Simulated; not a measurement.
# TiF6Rb2Na, a composed functional: a self-consistent calculation at fixed positions

Program: an electronic-structure code (development build), plane waves with its own PAW datasets. The cell is a known structure type with other elements put in, at an estimated volume. It was generated, and needn't be a real material.

## Input

Lengths are in Å, energies in eV and positions fractional. Keys for the starting density, mixing and convergence are left out.

```yaml
crystal:
  lattice:
    - [0.0, 4.30726053, 4.30726053]
    - [4.30726053, 0.0, 4.30726053]
    - [4.30726053, 4.30726053, 0.0]
  atoms:
    - { symbol: Ti, position: [0.0, 0.0, 0.0] }
    - { symbol: F, position: [0.7716, 0.2284, 0.2284] }
    - { symbol: F, position: [0.2284, 0.7716, 0.2284] }
    - { symbol: F, position: [0.2284, 0.7716, 0.7716] }
    - { symbol: F, position: [0.7716, 0.2284, 0.7716] }
    - { symbol: F, position: [0.2284, 0.2284, 0.7716] }
    - { symbol: F, position: [0.7716, 0.7716, 0.2284] }
    - { symbol: Rb, position: [0.25, 0.25, 0.25] }
    - { symbol: Rb, position: [0.75, 0.75, 0.75] }
    - { symbol: Na, position: [0.5, 0.5, 0.5] }
kpoints:
  mp_grid: { grid: [4, 4, 4], shift: [0.0, 0.0, 0.0] }
magnetization:
  spin_polarized: false
scf:
  occupations: { method: fermi_dirac }
  lower_state_search: "off"
hamiltonian:
  pseudopotentials: { kind: paw }
  xc: { exchange: { rpw86: 0.33, rpbe: 0.67 }, correlation: pbe }
basis:
  ecutwfc: 420
```

## Result

- Free energy: -15454.5023 eV per cell, -1545.4502 eV per atom (its zero depends on the PAW datasets)
- Energy extrapolated to zero smearing: -15454.3686 eV per cell
- Valence electrons: 81
- k-points at the start of the run: 8
- Spin: not polarised

Electrons near each atom are the smooth valence density's integral over a sphere (radii in Å: Ti 1.40, F 0.96, Rb 1.40, Na 1.40). The spheres may overlap, only waves up to 11 Å⁻¹ are summed, and the values aren't ionic charges.

| Atom | Electrons |
|---|---|
| Ti 1 | 11.70 |
| F 2 | 6.73 |
| F 3 | 6.73 |
| F 4 | 6.73 |
| F 5 | 6.73 |
| F 6 | 6.73 |
| F 7 | 6.73 |
| Rb 8 | 7.46 |
| Rb 9 | 7.46 |
| Na 10 | 8.35 |

Long-wave Fourier components of the smooth valence density, as its integral over the cell times exp(-iG·r), in electrons:

| h k l | d, Å | Re | Im |
|---|---|---|---|
| 0 0 1 | 4.974 | 7.03 | 0.00 |
| 0 1 0 | 4.974 | 7.03 | 0.00 |
| 1 0 0 | 4.974 | 7.03 | 0.00 |
| 1 1 1 | 4.974 | 7.03 | 0.00 |
| 0 1 1 | 4.307 | 17.7 | 0.00 |
| 1 0 1 | 4.307 | 17.7 | 0.00 |
| 1 1 0 | 4.307 | 17.7 | 0.00 |
| 0 1 -1 | 3.046 | 12.2 | 0.00 |
| 1 0 -1 | 3.046 | 12.2 | 0.00 |
| 1 1 2 | 3.046 | 12.2 | 0.00 |
| 1 2 1 | 3.046 | 12.2 | 0.00 |
| 1 -1 0 | 3.046 | 12.2 | 0.00 |
| 2 1 1 | 3.046 | 12.2 | 0.00 |
| 1 1 -1 | 2.597 | -1.10 | 0.00 |

This state isn't known to be the ground state.
